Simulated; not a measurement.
# F6Cd2Zr, r2SCAN: a self-consistent calculation at fixed positions

Program: an electronic-structure code (development build), plane waves with its own PAW datasets. The cell is a known structure type with other elements put in, at an estimated volume. It was generated, and needn't be a real material.

## Input

Lengths are in Å, energies in eV and positions fractional. Keys for the starting density, mixing and convergence are left out.

```yaml
crystal:
  lattice:
    - [5.571764, 0.0, 0.0]
    - [-2.785882, 4.825292, 0.0]
    - [0.0, 0.0, 4.359724]
  atoms:
    - { symbol: F, position: [0.167, 0.833, 0.206] }
    - { symbol: F, position: [0.167, 0.334, 0.206] }
    - { symbol: F, position: [0.666, 0.833, 0.206] }
    - { symbol: F, position: [0.833, 0.167, 0.794] }
    - { symbol: F, position: [0.334, 0.167, 0.794] }
    - { symbol: F, position: [0.833, 0.666, 0.794] }
    - { symbol: Cd, position: [0.3333, 0.6667, 0.691] }
    - { symbol: Cd, position: [0.6667, 0.3333, 0.309] }
    - { symbol: Zr, position: [0.0, 0.0, 0.0] }
kpoints:
  mp_grid: { grid: [4, 4, 4], shift: [0.0, 0.0, 0.5] }
magnetization:
  spin_polarized: false
scf:
  occupations: { method: fermi_dirac }
  lower_state_search: "off"
hamiltonian:
  pseudopotentials: { kind: paw }
  xc: r2scan
basis:
  ecutwfc: 500
```

## Result

- Free energy: -25593.9824 eV per cell, -2843.7758 eV per atom (its zero depends on the PAW datasets)
- Energy extrapolated to zero smearing: -25593.9441 eV per cell
- Valence electrons: 94
- k-points at the start of the run: 20
- Spin: not polarised

Electrons near each atom are the smooth valence density's integral over a sphere (radii in Å: F 0.96, Cd 1.40, Zr 1.40). The spheres may overlap, only waves up to 11 Å⁻¹ are summed, and the values aren't ionic charges.

| Atom | Electrons |
|---|---|
| F 1 | 6.85 |
| F 2 | 6.85 |
| F 3 | 6.85 |
| F 4 | 6.85 |
| F 5 | 6.85 |
| F 6 | 6.85 |
| Cd 7 | 18.46 |
| Cd 8 | 18.46 |
| Zr 9 | 12.26 |

Long-wave Fourier components of the smooth valence density, as its integral over the cell times exp(-iG·r), in electrons:

| h k l | d, Å | Re | Im |
|---|---|---|---|
| 0 1 0 | 4.825 | -1.86 | 0.00 |
| 1 0 0 | 4.825 | -1.86 | 0.00 |
| 1 -1 0 | 4.825 | -1.87 | 0.00 |
| 0 0 1 | 4.360 | 6.67 | 0.00 |
| 0 1 1 | 3.235 | -0.14 | 0.00 |
| 0 1 -1 | 3.235 | 26.2 | 0.00 |
| 1 0 1 | 3.235 | 26.2 | 0.00 |
| 1 0 -1 | 3.235 | -0.14 | 0.00 |
| 1 -1 1 | 3.235 | -0.12 | 0.00 |
| 1 -1 -1 | 3.235 | 26.2 | 0.00 |
| 1 1 0 | 2.786 | 20.4 | 0.00 |
| 1 -2 0 | 2.786 | 20.4 | 0.00 |
| 2 -1 0 | 2.786 | 20.4 | 0.00 |
| 0 2 0 | 2.413 | -21.3 | 0.00 |

This state isn't known to be the ground state.
